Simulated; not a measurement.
# Sn2Au, PBE: a self-consistent calculation at fixed positions

Program: an electronic-structure code (development build), plane waves with its own PAW datasets. The cell is a crystal's, with a point defect. It was generated, and needn't be a real material.

## Input

Lengths are in Å, energies in eV and positions fractional. Keys for the starting density, mixing and convergence are left out.

```yaml
crystal:
  lattice:
    - [-0.007192, 3.338095, 3.328964]
    - [3.325438, 0.006607, 3.315166]
    - [3.317939, 3.316798, 0.014105]
  atoms:
    - { symbol: Sn, position: [0.261218, 0.25425, 0.234301] }
    - { symbol: Sn, position: [0.74304, 0.695885, 0.821545] }
    - { symbol: Au, position: [0.003253, 0.997226, 0.956355] }
kpoints:
  mp_grid: { grid: [5, 5, 5], shift: [0.0, 0.0, 0.0] }
magnetization:
  spin_polarized: false
scf:
  occupations: { method: fermi_dirac }
  lower_state_search: "off"
hamiltonian:
  pseudopotentials: { kind: paw }
  xc: pbe
basis:
  ecutwfc: 420
```

## Result

- Free energy: -25197.7797 eV per cell, -8399.2599 eV per atom (its zero depends on the PAW datasets)
- Energy extrapolated to zero smearing: -25197.7587 eV per cell
- Valence electrons: 47
- k-points at the start of the run: 63
- Spin: not polarised

Electrons near each atom are the smooth valence density's integral over a sphere (radii in Å: Sn 1.40, Au 1.40). The spheres may overlap, only waves up to 11 Å⁻¹ are summed, and the values aren't ionic charges.

| Atom | Electrons |
|---|---|
| Sn 1 | 12.23 |
| Sn 2 | 12.26 |
| Au 3 | 17.99 |

Long-wave Fourier components of the smooth valence density, as its integral over the cell times exp(-iG·r), in electrons:

| h k l | d, Å | Re | Im |
|---|---|---|---|
| 1 0 0 | 3.852 | 12.9 | -0.27 |
| 1 1 1 | 3.841 | 12.8 | 3.78 |
| 0 1 0 | 3.830 | 10.5 | -0.31 |
| 0 0 1 | 3.819 | 18.6 | 2.88 |
| 0 1 1 | 3.325 | -5.40 | 3.98 |
| 1 0 1 | 3.324 | -4.64 | 6.42 |
| 1 1 0 | 3.315 | -4.25 | -2.48 |
| 2 1 1 | 2.357 | 21.4 | 1.66 |
| 1 -1 0 | 2.356 | 21.4 | -2.46 |
| 1 2 1 | 2.348 | 21.0 | 4.10 |
| 1 0 -1 | 2.348 | 20.4 | -0.65 |
| 1 1 2 | 2.346 | 19.5 | 2.14 |
| 0 1 -1 | 2.337 | 19.3 | 1.43 |
| 2 0 1 | 2.011 | 5.20 | 2.01 |

This state isn't known to be the ground state.
